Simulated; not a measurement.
# Cr, r2SCANh: a self-consistent calculation at fixed positions

Program: an electronic-structure code (development build), plane waves with its own PAW datasets. The system is an isolated atom, molecule or cluster in a periodic box.

## Input

Lengths are in Å, energies in eV and positions fractional. Keys for the starting density, mixing and convergence are left out.

```yaml
crystal:
  lattice:
    - [9.041361, 0.0, 0.0]
    - [0.0, 9.041361, 0.0]
    - [0.0, 0.0, 9.041361]
  atoms:
    - { symbol: Cr, position: [0.5, 0.5, 0.5], spin: 6.0 }
kpoints:
  mp_grid: { grid: [1, 1, 1], shift: [0, 0, 0] }
magnetization:
  spin_polarized: true
scf:
  occupations: { method: fermi_dirac }
hamiltonian:
  pseudopotentials: { kind: paw }
  xc: r2scanh
basis:
  ecutwfc: 500
```

## Result

- Free energy: -3378.9170 eV per cell, -3378.9170 eV per atom (its zero depends on the PAW datasets)
- Valence electrons: 14
- k-points at the start of the run: 1
- Spin: collinear
- Total spin moment of the cell: about 6.0 μB

Electrons near each atom are the smooth valence density's integral over a sphere (radii in Å: Cr 1.40). The spheres may overlap, only waves up to 11 Å⁻¹ are summed, and the values aren't ionic charges. The spin moments are the program's own, from other spheres that don't overlap.

| Atom | Electrons | Spin moment, μB |
|---|---|---|
| Cr 1 | 12.81 | 5.99 |

Long-wave Fourier components of the smooth valence density, as its integral over the cell times exp(-iG·r), in electrons:

| h k l | d, Å | Re | Im |
|---|---|---|---|
| 0 0 1 | 9.041 | -13.2 | 0.00 |
| 0 1 0 | 9.041 | -13.2 | 0.00 |
| 1 0 0 | 9.041 | -13.2 | 0.00 |
| 0 1 1 | 6.393 | 12.6 | 0.00 |
| 0 1 -1 | 6.393 | 12.6 | 0.00 |
| 1 0 1 | 6.393 | 12.6 | 0.00 |
| 1 0 -1 | 6.393 | 12.6 | 0.00 |
| 1 1 0 | 6.393 | 12.6 | 0.00 |
| 1 -1 0 | 6.393 | 12.6 | 0.00 |
| 1 1 1 | 5.220 | -12.0 | 0.00 |
| 1 1 -1 | 5.220 | -12.0 | 0.00 |
| 1 -1 1 | 5.220 | -12.0 | 0.00 |
| 1 -1 -1 | 5.220 | -12.0 | 0.00 |
| 0 0 2 | 4.521 | 11.5 | 0.00 |

This state isn't known to be the ground state.
